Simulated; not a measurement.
# HgB2Rb2, a composed functional: a self-consistent calculation at fixed positions

Program: an electronic-structure code (development build), plane waves with its own PAW datasets. The cell is a known structure type with other elements put in, then strained and with its atoms displaced. It was generated, and needn't be a real material.

## Input

Lengths are in Å, energies in eV and positions fractional. Keys for the starting density, mixing and convergence are left out.

```yaml
crystal:
  lattice:
    - [0.000139, 4.133908, -0.001143]
    - [4.13186, 0.000139, -0.001492]
    - [2.068566, 2.068989, -7.115024]
  atoms:
    - { symbol: Hg, position: [0.00943, 0.007781, 0.00764] }
    - { symbol: B, position: [0.12713, 0.124984, 0.735529] }
    - { symbol: B, position: [0.886582, 0.870523, 0.274229] }
    - { symbol: Rb, position: [0.333205, 0.357797, 0.300177] }
    - { symbol: Rb, position: [0.658025, 0.636249, 0.692008] }
kpoints:
  mp_grid: { grid: [3, 3, 2], shift: [0, 0, 0] }
magnetization:
  spin_polarized: false
scf:
  occupations: { method: gaussian, width: 0.2044 }
hamiltonian:
  pseudopotentials: { kind: paw }
  xc: { exchange: pbe, correlation: pbe, exx: { coeff: 0.132 } }
basis:
  ecutwfc: 420
```

## Result

The hybrid ran on the mesh above. Its free energy and density were then corrected to a 5×5×3 mesh, by adding the change that a PBE run showed between the two meshes.

- Free energy: -20654.2337 eV per cell, -4130.8467 eV per atom (its zero depends on the PAW datasets)
- Valence electrons: 44
- k-points at the start of the run: 10
- Spin: not polarised

Electrons near each atom are the smooth valence density's integral over a sphere (radii in Å: Hg 1.40, B 1.15, Rb 1.40). The spheres may overlap, only waves up to 11 Å⁻¹ are summed, and the values aren't ionic charges.

| Atom | Electrons |
|---|---|
| Hg 1 | 19.18 |
| B 2 | 2.65 |
| B 3 | 2.75 |
| Rb 4 | 7.55 |
| Rb 5 | 7.54 |

Long-wave Fourier components of the smooth valence density, as its integral over the cell times exp(-iG·r), in electrons:

| h k l | d, Å | Re | Im |
|---|---|---|---|
| 0 0 1 | 7.114 | 12.5 | -0.98 |
| 1 0 1 | 3.970 | 10.2 | -2.15 |
| 1 0 0 | 3.969 | 12.0 | -1.17 |
| 0 1 1 | 3.969 | 11.7 | -1.75 |
| 0 1 0 | 3.967 | 10.6 | -0.83 |
| 0 0 2 | 3.557 | 3.06 | -1.54 |
| 1 0 2 | 3.117 | 18.4 | -1.11 |
| 0 1 2 | 3.116 | 18.8 | -1.18 |
| 1 0 -1 | 3.115 | 19.2 | -0.08 |
| 0 1 -1 | 3.114 | 18.7 | -0.16 |
| 1 1 1 | 2.922 | 22.6 | -1.48 |
| 1 -1 0 | 2.922 | 22.7 | -0.22 |
| 1 1 2 | 2.704 | 7.85 | -2.49 |
| 1 -1 -1 | 2.703 | 7.62 | 0.51 |

This state isn't known to be the ground state.
